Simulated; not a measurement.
# CrF3Rb, r2SCAN +U: a self-consistent calculation at fixed positions

Program: an electronic-structure code (development build), plane waves with its own PAW datasets. The cell is a known structure type with other elements put in, at an estimated volume. It was generated, and needn't be a real material.

## Input

Lengths are in Å, energies in eV and positions fractional. Keys for the starting density, mixing and convergence are left out.

```yaml
crystal:
  lattice:
    - [4.23224584, 0.0, 0.0]
    - [0.0, 4.23224584, 0.0]
    - [0.0, 0.0, 4.23224584]
  atoms:
    - { symbol: Cr, position: [0.0, 0.0, 0.0], spin: -1.0 }
    - { symbol: F, position: [0.5, 0.0, 0.0] }
    - { symbol: F, position: [0.0, 0.5, 0.0] }
    - { symbol: F, position: [0.0, 0.0, 0.5] }
    - { symbol: Rb, position: [0.5, 0.5, 0.5] }
kpoints:
  mp_grid: { grid: [4, 4, 4], shift: [0.5, 0.5, 0.5] }
magnetization:
  spin_polarized: true
scf:
  occupations: { method: fermi_dirac }
hamiltonian:
  pseudopotentials: { kind: paw }
  xc: r2scan
  hubbard:
    projectors: all-electron-ortho-atomic
    sites: [{ species: Cr, l: d, u_eff: 6.49 }]
basis:
  ecutwfc: 500
```

## Result

- Free energy: -9093.9451 eV per cell, -1818.7890 eV per atom (its zero depends on the PAW datasets)
- Valence electrons: 44
- Spin: collinear
- Total spin moment of the cell: about -4.0 μB

Electrons near each atom are the smooth valence density's integral over a sphere (radii in Å: Cr 1.40, F 0.96, Rb 1.40). The spheres may overlap, only waves up to 11 Å⁻¹ are summed, and the values aren't ionic charges. The spin moments are the program's own, from other spheres that don't overlap.

| Atom | Electrons | Spin moment, μB |
|---|---|---|
| Cr 1 | 13.04 | -3.30 |
| F 2 | 6.77 | -0.03 |
| F 3 | 6.76 | 0.00 |
| F 4 | 6.77 | -0.03 |
| Rb 5 | 7.47 | 0.00 |

Eigenvalues of the Hubbard occupation matrices (spin up; spin down):

- Cr 1 3d: 0.03 0.03 0.03 0.07 0.08; 0.10 0.98 0.99 0.99 0.99

Long-wave Fourier components of the smooth valence density, as the integral over the cell of the density times exp(-iG·r), in electrons:

| h k l | d, Å | Re | Im |
|---|---|---|---|
| 0 0 1 | 4.232 | 11.4 | 0.00 |
| 0 1 0 | 4.232 | 11.5 | 0.00 |
| 1 0 0 | 4.232 | 11.4 | 0.00 |
| 0 1 1 | 2.993 | 7.94 | 0.00 |
| 0 1 -1 | 2.993 | 7.94 | 0.00 |
| 1 0 1 | 2.993 | 7.84 | 0.00 |
| 1 0 -1 | 2.993 | 7.84 | 0.00 |
| 1 1 0 | 2.993 | 7.94 | 0.00 |
| 1 -1 0 | 2.993 | 7.94 | 0.00 |
| 1 1 1 | 2.443 | -9.47 | 0.00 |
| 1 1 -1 | 2.443 | -9.47 | 0.00 |
| 1 -1 1 | 2.443 | -9.47 | 0.00 |
| 1 -1 -1 | 2.443 | -9.47 | 0.00 |
| 0 0 2 | 2.116 | 22.0 | 0.00 |

This state isn't known to be the ground state.
